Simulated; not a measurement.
# B4F8, r2SCAN: a self-consistent calculation at fixed positions

Program: an electronic-structure code (development build), plane waves with its own PAW datasets. The cell is a slab in vacuum. It was generated, and needn't be a real material.

## Input

Lengths are in Å, energies in eV and positions fractional. Keys for the starting density, mixing and convergence are left out.

```yaml
crystal:
  lattice:
    - [4.939078, 0.0, 0.0]
    - [-1.210844, 5.480518, 0.0]
    - [0.0, 0.0, 22.6376983]
  atoms:
    - { symbol: B, position: [0.513713, 0.645824, 0.40484955] }
    - { symbol: B, position: [0.989795, 0.867313, 0.55174814] }
    - { symbol: B, position: [0.511109, 0.398133, 0.37547987] }
    - { symbol: B, position: [0.987076, 0.127899, 0.51809221] }
    - { symbol: F, position: [0.659139, 0.728765, 0.44350301] }
    - { symbol: F, position: [0.791015, 0.761752, 0.60086545] }
    - { symbol: F, position: [0.32003, 0.292417, 0.62452013] }
    - { symbol: F, position: [0.176101, 0.238279, 0.47598273] }
    - { symbol: F, position: [0.304819, 0.76459, 0.40223919] }
    - { symbol: F, position: [0.234471, 0.741432, 0.54761095] }
    - { symbol: F, position: [0.70766, 0.261909, 0.38099639] }
    - { symbol: F, position: [0.783066, 0.261742, 0.53123516] }
kpoints:
  mp_grid: { grid: [4, 4, 1], shift: [0.5, 0.0, 0.0] }
magnetization:
  spin_polarized: false
scf:
  occupations: { method: cold, width: 0.1321 }
  lower_state_search: "off"
hamiltonian:
  pseudopotentials: { kind: paw }
  xc: r2scan
efield:
  axis: 3
  dipole_correction: true
basis:
  ecutwfc: 500
```

## Result

- Free energy: -7099.5594 eV per cell, -591.6299 eV per atom (its zero depends on the PAW datasets)
- Energy extrapolated to zero smearing: -7099.5462 eV per cell
- Valence electrons: 68
- k-points at the start of the run: 8
- Spin: not polarised

Electrons near each atom are the smooth valence density's integral over a sphere (radii in Å: B 1.15, F 0.96). The spheres may overlap, only waves up to 11 Å⁻¹ are summed, and the values aren't ionic charges.

| Atom | Electrons |
|---|---|
| B 1 | 6.37 |
| B 2 | 3.40 |
| B 3 | 3.62 |
| B 4 | 4.38 |
| F 5 | 6.99 |
| F 6 | 6.68 |
| F 7 | 6.38 |
| F 8 | 6.82 |
| F 9 | 6.86 |
| F 10 | 6.70 |
| F 11 | 6.77 |
| F 12 | 6.77 |

Long-wave Fourier components of the smooth valence density, as its integral over the cell times exp(-iG·r), in electrons:

| h k l | d, Å | Re | Im |
|---|---|---|---|
| 0 0 1 | 22.638 | -58.5 | -1.99 |
| 0 0 2 | 11.319 | 34.6 | 2.71 |
| 0 0 3 | 7.546 | -7.59 | -1.64 |
| 0 0 4 | 5.659 | -11.4 | -0.77 |
| 0 1 0 | 5.481 | -2.50 | 0.62 |
| 0 1 1 | 5.327 | 1.59 | 0.34 |
| 0 1 -1 | 5.327 | 1.10 | -2.85 |
| 0 1 2 | 4.933 | 0.82 | -0.58 |
| 0 1 -2 | 4.933 | 1.88 | 4.60 |
| 1 0 0 | 4.823 | -3.64 | 0.43 |
| 1 0 1 | 4.717 | 4.14 | 5.57 |
| 1 0 -1 | 4.717 | -1.33 | -6.06 |
| 0 0 5 | 4.527 | 16.7 | 3.55 |
| 1 0 2 | 4.437 | 0.74 | -9.98 |

This state isn't known to be the ground state.
